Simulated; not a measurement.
# O6B2Sc2, r2SCAN: a self-consistent calculation at fixed positions

Program: an electronic-structure code (development build), plane waves with its own PAW datasets. The cell is strained, with displaced atoms. It was generated, and needn't be a real material.

## Input

Lengths are in Å, energies in eV and positions fractional. Keys for the starting density, mixing and convergence are left out.

```yaml
crystal:
  lattice:
    - [4.726171, -0.029283, -0.030191]
    - [-2.388445, 4.098801, 0.01309]
    - [-2.403887, 1.373547, 5.022046]
  atoms:
    - { symbol: O, position: [0.97318, 0.755646, 0.773898] }
    - { symbol: O, position: [0.256163, 0.472435, 0.745532] }
    - { symbol: O, position: [0.536583, 0.035565, 0.731625] }
    - { symbol: O, position: [0.06011, 0.264337, 0.270849] }
    - { symbol: O, position: [0.762843, 0.539428, 0.258124] }
    - { symbol: O, position: [0.462628, 0.971644, 0.254587] }
    - { symbol: B, position: [0.253025, 0.736461, 0.758499] }
    - { symbol: B, position: [0.74901, 0.234411, 0.248715] }
    - { symbol: Sc, position: [0.015523, 0.010412, 0.994227] }
    - { symbol: Sc, position: [0.514612, 0.51691, 0.491179] }
kpoints:
  mp_grid: { grid: [5, 5, 4], shift: [0.0, 0.5, 0.5] }
magnetization:
  spin_polarized: false
scf:
  occupations: { method: fermi_dirac, width: 0.024 }
  lower_state_search: "off"
hamiltonian:
  pseudopotentials: { kind: paw }
  xc: r2scan
basis:
  ecutwfc: 500
```

## Result

- Free energy: -8022.1130 eV per cell, -802.2113 eV per atom (its zero depends on the PAW datasets)
- Energy extrapolated to zero smearing: -8022.1130 eV per cell
- Valence electrons: 64
- k-points at the start of the run: 50
- Spin: not polarised

Electrons near each atom are the smooth valence density's integral over a sphere (radii in Å: O 0.95, B 1.15, Sc 1.40). The spheres may overlap, only waves up to 11 Å⁻¹ are summed, and the values aren't ionic charges.

| Atom | Electrons |
|---|---|
| O 1 | 5.95 |
| O 2 | 6.04 |
| O 3 | 5.95 |
| O 4 | 5.98 |
| O 5 | 5.91 |
| O 6 | 6.05 |
| B 7 | 5.59 |
| B 8 | 5.56 |
| Sc 9 | 9.97 |
| Sc 10 | 9.98 |

Long-wave Fourier components of the smooth valence density, as the integral over the cell of the density times exp(-iG·r), in electrons:

| h k l | d, Å | Re | Im |
|---|---|---|---|
| 0 0 1 | 5.007 | -1.01 | -0.20 |
| 1 -1 -1 | 3.977 | 1.13 | -1.31 |
| 0 1 0 | 3.942 | -0.22 | 0.47 |
| 1 0 0 | 3.916 | 0.01 | -1.12 |
| 1 0 -1 | 3.595 | 6.97 | -1.55 |
| 1 -1 0 | 3.591 | 5.63 | -0.25 |
| 0 1 1 | 3.586 | 5.26 | 1.23 |
| 1 -1 -2 | 2.788 | 17.7 | -2.38 |
| 0 1 -1 | 2.766 | 18.3 | -0.41 |
| 1 0 1 | 2.744 | 18.5 | -0.75 |
| 0 0 2 | 2.504 | -14.7 | 2.79 |
| 1 0 -2 | 2.430 | 0.32 | -1.75 |
| 0 1 2 | 2.419 | -0.34 | -0.95 |
| 1 -1 1 | 2.414 | 0.01 | -1.40 |

This state isn't known to be the ground state.
